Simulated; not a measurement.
# Li4S8Ga4, PBE: a self-consistent calculation at fixed positions

Program: an electronic-structure code (development build), plane waves with its own PAW datasets. The cell is a known structure type with other elements put in, then strained and with its atoms displaced. It was generated, and needn't be a real material.

## Input

Lengths are in Å, energies in eV and positions fractional. Keys for the starting density, mixing and convergence are left out.

```yaml
crystal:
  lattice:
    - [6.734326, 0.015156, 0.001624]
    - [0.018273, 8.026019, -0.019216]
    - [0.001554, -0.015245, 6.39869]
  atoms:
    - { symbol: Li, position: [0.416504, 0.855643, 0.118158] }
    - { symbol: Li, position: [0.585558, 0.134024, 0.599835] }
    - { symbol: Li, position: [0.099038, 0.376501, 0.592228] }
    - { symbol: Li, position: [0.90055, 0.628457, 0.113014] }
    - { symbol: S, position: [0.920862, 0.656336, 0.504013] }
    - { symbol: S, position: [0.09702, 0.37669, 0.029629] }
    - { symbol: S, position: [0.614678, 0.155446, 0.978563] }
    - { symbol: S, position: [0.431622, 0.890012, 0.484163] }
    - { symbol: S, position: [0.045382, 0.886394, 0.993884] }
    - { symbol: S, position: [0.942493, 0.137568, 0.48622] }
    - { symbol: S, position: [0.433208, 0.35585, 0.549048] }
    - { symbol: S, position: [0.55221, 0.624792, 0.982505] }
    - { symbol: Ga, position: [0.069442, 0.869452, 0.607409] }
    - { symbol: Ga, position: [0.940705, 0.12014, 0.130054] }
    - { symbol: Ga, position: [0.428443, 0.355676, 0.095821] }
    - { symbol: Ga, position: [0.58546, 0.621149, 0.61507] }
kpoints:
  mp_grid: { grid: [3, 3, 3], shift: [0.5, 0.0, 0.5] }
magnetization:
  spin_polarized: false
scf:
  occupations: { method: fermi_dirac, width: 0.0678 }
  lower_state_search: "off"
hamiltonian:
  pseudopotentials: { kind: paw }
  xc: pbe
basis:
  ecutwfc: 420
```

## Result

- Free energy: -23181.5234 eV per cell, -1448.8452 eV per atom (its zero depends on the PAW datasets)
- Energy extrapolated to zero smearing: -23181.5234 eV per cell
- Valence electrons: 112
- k-points at the start of the run: 14
- Spin: not polarised

Electrons near each atom are the smooth valence density's integral over a sphere (radii in Å: Li 1.40, S 1.32, Ga 1.40). The spheres may overlap, only waves up to 11 Å⁻¹ are summed, and the values aren't ionic charges.

| Atom | Electrons |
|---|---|
| Li 1 | 2.84 |
| Li 2 | 3.23 |
| Li 3 | 2.87 |
| Li 4 | 2.77 |
| S 5 | 5.48 |
| S 6 | 5.34 |
| S 7 | 5.40 |
| S 8 | 5.26 |
| S 9 | 5.40 |
| S 10 | 5.37 |
| S 11 | 5.31 |
| S 12 | 5.37 |
| Ga 13 | 12.11 |
| Ga 14 | 12.23 |
| Ga 15 | 12.09 |
| Ga 16 | 11.92 |

Long-wave Fourier components of the smooth valence density, as the integral over the cell of the density times exp(-iG·r), in electrons:

| h k l | d, Å | Re | Im |
|---|---|---|---|
| 0 1 0 | 8.026 | 1.29 | -1.84 |
| 1 0 0 | 6.734 | 0.94 | 0.91 |
| 0 0 1 | 6.399 | -0.52 | 0.64 |
| 1 1 0 | 5.170 | 21.8 | 2.12 |
| 1 -1 0 | 5.147 | 25.8 | -2.42 |
| 0 1 -1 | 5.015 | 14.0 | -15.9 |
| 0 1 1 | 4.992 | -17.4 | -22.5 |
| 1 0 1 | 4.640 | -2.59 | -5.27 |
| 1 0 -1 | 4.638 | -0.61 | 3.43 |
| 1 1 -1 | 4.027 | -0.94 | 7.57 |
| 1 -1 1 | 4.018 | 10.6 | 10.1 |
| 1 1 1 | 4.016 | 4.67 | 9.44 |
| 0 2 0 | 4.013 | -6.03 | 0.10 |
| 1 -1 -1 | 4.004 | -7.49 | 6.64 |

This state isn't known to be the ground state.
